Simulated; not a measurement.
# Au5Ba, a composed functional: a self-consistent calculation at fixed positions

Program: an electronic-structure code (development build), plane waves with its own PAW datasets. The cell matches entry 1510547 of the Crystallography Open Database, at 1.025 times its volume per atom.

## Input

Lengths are in Å, energies in eV and positions fractional. Keys for the starting density, mixing and convergence are left out.

```yaml
crystal:
  lattice:
    - [2.868336, 4.968099, 0.0]
    - [-2.868336, 4.968099, 0.0]
    - [0.0, 0.0, 4.579255]
  atoms:
    - { symbol: Au, position: [0.3333, 0.3334, 0.0] }
    - { symbol: Au, position: [0.6666, 0.6667, 0.0] }
    - { symbol: Ba, position: [0.0, 0.0, 0.0] }
    - { symbol: Au, position: [0.5, 0.5, 0.5] }
    - { symbol: Au, position: [0.5, 0.0, 0.5] }
    - { symbol: Au, position: [0.0, 0.5, 0.5] }
kpoints:
  mp_grid: { grid: [2, 2, 3], shift: [0, 0, 0] }
magnetization:
  spin_polarized: false
scf:
  occupations: { method: fermi_dirac }
hamiltonian:
  pseudopotentials: { kind: paw }
  xc:
    exchange: hjs_pbesol
    correlation: pbesol
    exx: { coeff: 0.298, omega: 0.3 }
basis:
  ecutwfc: 420
```

## Result

The hybrid ran on the mesh above. Its free energy and density were then corrected to a 4×4×4 mesh, by adding the change that a PBEsol run showed between the two meshes.

- Free energy: -71168.4114 eV per cell, -11861.4019 eV per atom (its zero depends on the PAW datasets)
- Valence electrons: 105
- k-points at the start of the run: 6
- Spin: not polarised

Electrons near each atom are the smooth valence density's integral over a sphere (radii in Å: Au 1.40, Ba 1.40). The spheres may overlap, only waves up to 11 Å⁻¹ are summed, and the values aren't ionic charges.

| Atom | Electrons |
|---|---|
| Au 1 | 17.91 |
| Au 2 | 17.91 |
| Ba 3 | 7.34 |
| Au 4 | 17.88 |
| Au 5 | 17.88 |
| Au 6 | 17.88 |

Long-wave Fourier components of the smooth valence density, as its integral over the cell times exp(-iG·r), in electrons:

| h k l | d, Å | Re | Im |
|---|---|---|---|
| 0 1 0 | 4.968 | -25.2 | 0.00 |
| 1 0 0 | 4.968 | -25.2 | 0.00 |
| 1 1 0 | 4.968 | -25.2 | 0.00 |
| 0 0 1 | 4.579 | -9.23 | 0.00 |
| 0 1 1 | 3.367 | 4.11 | 0.00 |
| 0 1 -1 | 3.367 | 4.11 | 0.00 |
| 1 0 1 | 3.367 | 4.11 | 0.00 |
| 1 0 -1 | 3.367 | 4.11 | 0.00 |
| 1 1 1 | 3.367 | 4.12 | 0.00 |
| 1 1 -1 | 3.367 | 4.12 | 0.00 |
| 1 -1 0 | 2.868 | 14.3 | 0.01 |
| 1 2 0 | 2.868 | 14.3 | -0.01 |
| 2 1 0 | 2.868 | 14.3 | 0.01 |
| 0 2 0 | 2.484 | 21.5 | 0.01 |

This state isn't known to be the ground state.
